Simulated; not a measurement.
# Cl8SbI3, PBE: a self-consistent calculation at fixed positions

Program: an electronic-structure code (development build), plane waves with its own PAW datasets. The cell is a slab in vacuum. It was generated, and needn't be a real material.

## Input

Lengths are in Å, energies in eV and positions fractional. Keys for the starting density, mixing and convergence are left out.

```yaml
crystal:
  lattice:
    - [7.706438, 0.0, 0.0]
    - [-0.849355, -9.06279, 0.0]
    - [0.0, 0.0, 23.02253805]
  atoms:
    - { symbol: Cl, position: [0.918845, 0.193955, 0.40061814] }
    - { symbol: Cl, position: [0.119689, 0.50723, 0.52861315] }
    - { symbol: Cl, position: [0.5234, 0.06063, 0.48680926] }
    - { symbol: Cl, position: [0.520041, 0.652057, 0.44078956] }
    - { symbol: Cl, position: [0.380513, 0.334692, 0.58258394] }
    - { symbol: Cl, position: [0.586609, 0.857931, 0.58884886] }
    - { symbol: Sb, position: [0.527045, 0.122603, 0.58357765] }
    - { symbol: I, position: [0.995524, 0.845212, 0.47615214] }
    - { symbol: I, position: [0.154848, 0.129962, 0.44599618] }
    - { symbol: I, position: [0.825182, 0.5683, 0.48837132] }
    - { symbol: Cl, position: [0.189871, 0.037836, 0.59938186] }
    - { symbol: Cl, position: [0.777753, 0.164007, 0.56560456] }
kpoints:
  mp_grid: { grid: [3, 2, 1], shift: [0.0, 0.5, 0.0] }
magnetization:
  spin_polarized: false
scf:
  occupations: { method: fermi_dirac }
hamiltonian:
  pseudopotentials: { kind: paw }
  xc: pbe
basis:
  ecutwfc: 420
efield:
  axis: 3
  dipole_correction: true
  amplitude: -0.292
```

## Result

- Free energy: -37659.4780 eV per cell, -3138.2898 eV per atom (its zero depends on the PAW datasets)
- Energy extrapolated to zero smearing: -37659.3991 eV per cell
- Valence electrons: 122
- k-points at the start of the run: 3
- Spin: not polarised

Electrons near each atom are the smooth valence density's integral over a sphere (radii in Å: Cl 1.28, Sb 1.40, I 1.40). The spheres may overlap, only waves up to 11 Å⁻¹ are summed, and the values aren't ionic charges.

| Atom | Electrons |
|---|---|
| Cl 1 | 6.25 |
| Cl 2 | 6.10 |
| Cl 3 | 6.27 |
| Cl 4 | 6.04 |
| Cl 5 | 6.19 |
| Cl 6 | 6.14 |
| Sb 7 | 13.59 |
| I 8 | 15.02 |
| I 9 | 15.08 |
| I 10 | 14.91 |
| Cl 11 | 6.11 |
| Cl 12 | 6.55 |

Long-wave Fourier components of the smooth valence density, as the integral over the cell of the density times exp(-iG·r), in electrons:

| h k l | d, Å | Re | Im |
|---|---|---|---|
| 0 0 1 | 23.023 | -112 | 6.25 |
| 0 0 2 | 11.511 | 84.1 | -8.58 |
| 0 1 0 | 9.063 | 23.6 | -11.6 |
| 0 1 1 | 8.433 | -15.0 | 13.3 |
| 0 1 -1 | 8.433 | -24.3 | 3.22 |
| 0 0 3 | 7.674 | -48.8 | 4.98 |
| 1 0 0 | 7.673 | 8.80 | 3.22 |
| 1 0 1 | 7.279 | -9.91 | -18.6 |
| 1 0 -1 | 7.279 | -10.1 | 11.2 |
| 0 1 2 | 7.121 | 0.79 | -7.02 |
| 0 1 -2 | 7.121 | 18.0 | 7.79 |
| 1 0 2 | 6.385 | 14.0 | 30.2 |
| 1 0 -2 | 6.385 | 12.5 | -20.3 |
| 1 -1 0 | 6.146 | 8.75 | -19.7 |

This state isn't known to be the ground state.
